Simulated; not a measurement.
# SBeO4, r2SCAN: a self-consistent calculation at fixed positions

Program: an electronic-structure code (development build), plane waves with its own PAW datasets. The cell matches entry 1528540 of the Crystallography Open Database, at 1.006 times its volume per atom.

## Input

Lengths are in Å, energies in eV and positions fractional. Keys for the starting density, mixing and convergence are left out.

```yaml
crystal:
  lattice:
    - [0.0, 4.499364, 0.0]
    - [4.499364, 0.0, 0.0]
    - [2.249682, 2.249682, -3.457195]
  atoms:
    - { symbol: S, position: [0.0, 0.0, 0.0] }
    - { symbol: Be, position: [0.75, 0.25, 0.5] }
    - { symbol: O, position: [0.364, 0.002, 0.74] }
    - { symbol: O, position: [0.998, 0.104, 0.26] }
    - { symbol: O, position: [0.896, 0.258, 0.74] }
    - { symbol: O, position: [0.742, 0.636, 0.26] }
kpoints:
  mp_grid: { grid: [5, 5, 5], shift: [0.0, 0.0, 0.0] }
magnetization:
  spin_polarized: false
scf:
  occupations: { method: fermi_dirac }
  lower_state_search: "off"
hamiltonian:
  pseudopotentials: { kind: paw }
  xc: r2scan
basis:
  ecutwfc: 500
```

## Result

- Free energy: -3274.6782 eV per cell, -545.7797 eV per atom (its zero depends on the PAW datasets)
- Energy extrapolated to zero smearing: -3274.6782 eV per cell
- Valence electrons: 32
- k-points at the start of the run: 21
- Spin: not polarised

Electrons near each atom are the smooth valence density's integral over a sphere (radii in Å: S 1.32, Be 1.31, O 0.95). The spheres may overlap, only waves up to 11 Å⁻¹ are summed, and the values aren't ionic charges.

| Atom | Electrons |
|---|---|
| S 1 | 9.67 |
| Be 2 | 5.30 |
| O 3 | 6.02 |
| O 4 | 6.02 |
| O 5 | 6.02 |
| O 6 | 6.02 |

Long-wave Fourier components of the smooth valence density, as its integral over the cell times exp(-iG·r), in electrons:

| h k l | d, Å | Re | Im |
|---|---|---|---|
| 0 1 0 | 3.771 | 8.46 | -5.07 |
| 0 1 1 | 3.771 | 8.46 | 5.07 |
| 1 0 0 | 3.771 | 8.46 | 5.07 |
| 1 0 1 | 3.771 | 8.46 | -5.07 |
| 0 0 1 | 3.457 | 0.86 | 0.00 |
| 1 1 1 | 3.182 | 3.15 | 0.00 |
| 1 -1 0 | 3.182 | 3.15 | 0.00 |
| 1 1 0 | 2.341 | 1.38 | -10.6 |
| 1 1 2 | 2.341 | 1.38 | 10.6 |
| 1 -1 1 | 2.341 | 1.38 | -10.6 |
| 1 -1 -1 | 2.341 | 1.38 | 10.6 |
| 0 2 1 | 2.250 | -5.80 | 0.00 |
| 2 0 1 | 2.250 | -5.80 | 0.00 |
| 0 1 2 | 2.051 | -3.11 | 2.35 |

This state isn't known to be the ground state.
